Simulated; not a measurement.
# Ti2Sb2, r2SCAN with spin-orbit coupling: a self-consistent calculation at fixed positions

Program: an electronic-structure code (development build), plane waves with its own PAW datasets. The cell matches entry 1538725 of the Crystallography Open Database, at 1.010 times its volume per atom.

## Input

Lengths are in Å, energies in eV and positions fractional. Keys for the starting density, mixing and convergence are left out.

```yaml
crystal:
  lattice:
    - [2.064056, 3.575045, 0.0]
    - [-2.064056, 3.575045, 0.0]
    - [0.0, 0.0, 6.283959]
  atoms:
    - { symbol: Ti, position: [0.3333, 0.3334, 0.25] }
    - { symbol: Ti, position: [0.6666, 0.6667, 0.75] }
    - { symbol: Sb, position: [0.0, 0.0, 0.0] }
    - { symbol: Sb, position: [0.0, 0.0, 0.5] }
kpoints:
  mp_grid: { grid: [5, 5, 3], shift: [0.0, 0.0, 0.5] }
magnetization:
  noncollinear: true
  spin_orbit: true
scf:
  occupations: { method: fermi_dirac }
hamiltonian:
  pseudopotentials: { kind: paw_fr }
  xc: r2scan
basis:
  ecutwfc: 500
```

## Result

- Free energy: -17984.6430 eV per cell, -4496.1608 eV per atom (its zero depends on the PAW datasets)
- Energy extrapolated to zero smearing: -17984.5494 eV per cell
- Valence electrons: 54
- k-points at the start of the run: 18
- Spin: spinor wavefunctions, with every site's spin moment under 0.01 μB

Electrons near each atom are the smooth valence density's integral over a sphere (radii in Å: Ti 1.40, Sb 1.40). The spheres may overlap, only waves up to 11 Å⁻¹ are summed, and the values aren't ionic charges.

| Atom | Electrons |
|---|---|
| Ti 1 | 10.70 |
| Ti 2 | 10.70 |
| Sb 3 | 13.34 |
| Sb 4 | 13.34 |

Long-wave Fourier components of the smooth valence density, as its integral over the cell times exp(-iG·r), in electrons:

| h k l | d, Å | Re | Im |
|---|---|---|---|
| 0 1 0 | 3.575 | 12.1 | 0.00 |
| 1 0 0 | 3.575 | 12.1 | 0.00 |
| 1 1 0 | 3.575 | 12.1 | 0.00 |
| 0 0 2 | 3.142 | 3.57 | 0.00 |
| 0 1 1 | 3.107 | -12.9 | 0.00 |
| 0 1 -1 | 3.107 | 12.9 | 0.00 |
| 1 0 1 | 3.107 | -12.9 | 0.00 |
| 1 0 -1 | 3.107 | 12.9 | 0.00 |
| 1 1 1 | 3.107 | 12.9 | 0.00 |
| 1 1 -1 | 3.107 | -12.9 | 0.00 |
| 0 1 2 | 2.360 | 20.0 | 0.00 |
| 0 1 -2 | 2.360 | 20.0 | 0.00 |
| 1 0 2 | 2.360 | 20.0 | 0.00 |
| 1 0 -2 | 2.360 | 20.0 | 0.00 |

A later search on this cell and these settings reached a lower state, so the state above isn't the ground state.
